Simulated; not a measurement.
# Ca2Ge4F8, PBE: a self-consistent calculation at fixed positions

Program: an electronic-structure code (development build), plane waves with its own PAW datasets. The cell is a known structure type with other elements put in, at an estimated volume. It was generated, and needn't be a real material.

## Input

Lengths are in Å, energies in eV and positions fractional. Keys for the starting density, mixing and convergence are left out.

```yaml
crystal:
  lattice:
    - [0.0, 4.616577, 4.616577]
    - [4.616577, 0.0, 4.616577]
    - [4.616577, 4.616577, 0.0]
  atoms:
    - { symbol: Ca, position: [0.0, 0.0, 0.0] }
    - { symbol: Ca, position: [0.25, 0.25, 0.25] }
    - { symbol: Ge, position: [0.625, 0.625, 0.625] }
    - { symbol: Ge, position: [0.125, 0.625, 0.625] }
    - { symbol: Ge, position: [0.625, 0.625, 0.125] }
    - { symbol: Ge, position: [0.625, 0.125, 0.625] }
    - { symbol: F, position: [0.393, 0.393, 0.393] }
    - { symbol: F, position: [0.429, 0.857, 0.857] }
    - { symbol: F, position: [0.393, 0.393, 0.821] }
    - { symbol: F, position: [0.857, 0.429, 0.857] }
    - { symbol: F, position: [0.821, 0.393, 0.393] }
    - { symbol: F, position: [0.857, 0.857, 0.857] }
    - { symbol: F, position: [0.393, 0.821, 0.393] }
    - { symbol: F, position: [0.857, 0.857, 0.429] }
kpoints:
  mp_grid: { grid: [4, 4, 4], shift: [0.0, 0.0, 0.0] }
magnetization:
  spin_polarized: false
scf:
  occupations: { method: cold, width: 0.1232 }
  lower_state_search: "off"
hamiltonian:
  pseudopotentials: { kind: paw }
  xc: pbe
basis:
  ecutwfc: 420
```

## Result

- Free energy: -27277.5521 eV per cell, -1948.3966 eV per atom (its zero depends on the PAW datasets)
- Energy extrapolated to zero smearing: -27277.5529 eV per cell
- Valence electrons: 132
- k-points at the start of the run: 8
- Spin: not polarised

Electrons near each atom are the smooth valence density's integral over a sphere (radii in Å: Ca 1.40, Ge 1.40, F 0.96). The spheres may overlap, only waves up to 11 Å⁻¹ are summed, and the values aren't ionic charges.

| Atom | Electrons |
|---|---|
| Ca 1 | 8.51 |
| Ca 2 | 8.51 |
| Ge 3 | 12.93 |
| Ge 4 | 12.93 |
| Ge 5 | 12.93 |
| Ge 6 | 12.93 |
| F 7 | 6.75 |
| F 8 | 6.75 |
| F 9 | 6.75 |
| F 10 | 6.75 |
| F 11 | 6.75 |
| F 12 | 6.75 |
| F 13 | 6.75 |
| F 14 | 6.75 |

Long-wave Fourier components of the smooth valence density, as its integral over the cell times exp(-iG·r), in electrons:

| h k l | d, Å | Re | Im |
|---|---|---|---|
| 0 0 1 | 5.331 | -15.3 | 15.3 |
| 0 1 0 | 5.331 | -15.3 | 15.3 |
| 1 0 0 | 5.331 | -15.3 | 15.3 |
| 1 1 1 | 5.331 | -15.3 | -15.3 |
| 0 1 -1 | 3.264 | 14.0 | 0.00 |
| 1 0 -1 | 3.264 | 14.0 | 0.00 |
| 1 1 2 | 3.264 | 14.0 | 0.00 |
| 1 2 1 | 3.264 | 14.0 | 0.00 |
| 1 -1 0 | 3.264 | 14.0 | 0.00 |
| 2 1 1 | 3.264 | 14.0 | 0.00 |
| 0 1 2 | 2.784 | 16.6 | 16.6 |
| 0 2 1 | 2.784 | 16.6 | 16.6 |
| 1 0 2 | 2.784 | 16.6 | 16.6 |
| 1 1 -1 | 2.784 | 16.6 | -16.6 |

This state isn't known to be the ground state.
